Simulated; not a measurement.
# As2CaZn2, PBE: a self-consistent calculation at fixed positions

Program: an electronic-structure code (development build), plane waves with its own PAW datasets. The cell is a slab in vacuum. It was generated, and needn't be a real material.

## Input

Lengths are in Å, energies in eV and positions fractional. Keys for the starting density, mixing and convergence are left out.

```yaml
crystal:
  lattice:
    - [4.195043, 0.0, 0.0]
    - [-0.164595, -7.037118, 0.0]
    - [0.0, 0.0, 14.026139]
  atoms:
    - { symbol: As, position: [0.763569, 0.250411, 0.042663] }
    - { symbol: As, position: [0.787746, 0.736591, 0.211601] }
    - { symbol: Ca, position: [0.269049, 0.012352, 0.130898] }
    - { symbol: Zn, position: [0.751824, 0.626196, 0.044464] }
    - { symbol: Zn, position: [0.776159, 0.359245, 0.217713] }
kpoints:
  mp_grid: { grid: [4, 3, 1], shift: [0.5, 0.0, 0.0] }
magnetization:
  spin_polarized: false
scf:
  occupations: { method: fermi_dirac }
  lower_state_search: "off"
hamiltonian:
  pseudopotentials: { kind: paw }
  xc: pbe
basis:
  ecutwfc: 420
```

## Result

- Free energy: -18166.1972 eV per cell, -3633.2394 eV per atom (its zero depends on the PAW datasets)
- Energy extrapolated to zero smearing: -18166.1421 eV per cell
- Valence electrons: 64
- k-points at the start of the run: 6
- Spin: not polarised

Electrons near each atom are the smooth valence density's integral over a sphere (radii in Å: As 1.40, Ca 1.40, Zn 1.40). The spheres may overlap, only waves up to 11 Å⁻¹ are summed, and the values aren't ionic charges.

| Atom | Electrons |
|---|---|
| As 1 | 13.91 |
| As 2 | 13.90 |
| Ca 3 | 8.38 |
| Zn 4 | 11.00 |
| Zn 5 | 10.97 |

Long-wave Fourier components of the smooth valence density, as its integral over the cell times exp(-iG·r), in electrons:

| h k l | d, Å | Re | Im |
|---|---|---|---|
| 0 0 1 | 14.026 | 37.9 | -39.9 |
| 0 1 0 | 7.037 | -7.38 | -1.41 |
| 0 0 2 | 7.013 | -1.78 | -32.4 |
| 0 1 1 | 6.290 | -0.24 | -0.85 |
| 0 1 -1 | 6.290 | -6.48 | -8.60 |
| 0 1 2 | 4.968 | -0.25 | -9.61 |
| 0 1 -2 | 4.968 | 0.73 | -8.34 |
| 0 0 3 | 4.675 | -4.63 | -3.68 |
| 1 0 0 | 4.194 | 4.72 | 36.1 |
| 1 0 1 | 4.018 | 22.8 | 16.7 |
| 1 0 -1 | 4.018 | -19.7 | 24.5 |
| 0 1 3 | 3.894 | -12.1 | -11.6 |
| 0 1 -3 | 3.894 | 0.90 | -1.89 |
| 1 -1 0 | 3.640 | -2.30 | -20.0 |

This state isn't known to be the ground state.
